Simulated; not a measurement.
# Co4Ir4, PBE: a self-consistent calculation at fixed positions

Program: an electronic-structure code (development build), plane waves with its own PAW datasets. The cell is a known structure type with other elements put in, at an estimated volume. It was generated, and needn't be a real material.

## Input

Lengths are in Å, energies in eV and positions fractional. Keys for the starting density, mixing and convergence are left out.

```yaml
crystal:
  lattice:
    - [4.513941, 0.0, 0.0]
    - [0.0, 4.513941, 0.0]
    - [0.0, 0.0, 4.513941]
  atoms:
    - { symbol: Co, position: [0.84, 0.84, 0.84] }
    - { symbol: Co, position: [0.66, 0.16, 0.34] }
    - { symbol: Co, position: [0.34, 0.66, 0.16] }
    - { symbol: Co, position: [0.16, 0.34, 0.66] }
    - { symbol: Ir, position: [0.14, 0.14, 0.14] }
    - { symbol: Ir, position: [0.36, 0.86, 0.64] }
    - { symbol: Ir, position: [0.64, 0.36, 0.86] }
    - { symbol: Ir, position: [0.86, 0.64, 0.36] }
kpoints:
  mp_grid: { grid: [4, 4, 4], shift: [0.5, 0.5, 0.5] }
magnetization:
  spin_polarized: false
scf:
  occupations: { method: fermi_dirac }
  lower_state_search: "off"
hamiltonian:
  pseudopotentials: { kind: paw }
  xc: pbe
basis:
  ecutwfc: 420
```

## Result

- Free energy: -68242.4156 eV per cell, -8530.3019 eV per atom (its zero depends on the PAW datasets)
- Energy extrapolated to zero smearing: -68242.2255 eV per cell
- Valence electrons: 136
- k-points at the start of the run: 4
- Spin: not polarised

Electrons near each atom are the smooth valence density's integral over a sphere (radii in Å: Co 1.39, Ir 1.40). The spheres may overlap, only waves up to 11 Å⁻¹ are summed, and the values aren't ionic charges.

| Atom | Electrons |
|---|---|
| Co 1 | 17.70 |
| Co 2 | 17.70 |
| Co 3 | 17.70 |
| Co 4 | 17.70 |
| Ir 5 | 16.51 |
| Ir 6 | 16.51 |
| Ir 7 | 16.51 |
| Ir 8 | 16.51 |

Long-wave Fourier components of the smooth valence density, as its integral over the cell times exp(-iG·r), in electrons:

| h k l | d, Å | Re | Im |
|---|---|---|---|
| 0 1 1 | 3.192 | 0.00 | 2.90 |
| 0 1 -1 | 3.192 | 0.00 | 2.90 |
| 1 0 1 | 3.192 | 0.00 | 2.90 |
| 1 0 -1 | 3.192 | 0.00 | -2.90 |
| 1 1 0 | 3.192 | 0.00 | 2.90 |
| 1 -1 0 | 3.192 | 0.00 | 2.90 |
| 1 1 1 | 2.606 | 16.0 | -12.5 |
| 1 1 -1 | 2.606 | 16.0 | 12.5 |
| 1 -1 1 | 2.606 | 16.0 | 12.5 |
| 1 -1 -1 | 2.606 | 16.0 | -12.5 |
| 0 0 2 | 2.257 | -23.1 | 0.00 |
| 0 2 0 | 2.257 | -23.1 | 0.00 |
| 2 0 0 | 2.257 | -23.1 | 0.00 |
| 0 1 2 | 2.019 | 0.00 | 4.22 |

This state isn't known to be the ground state.
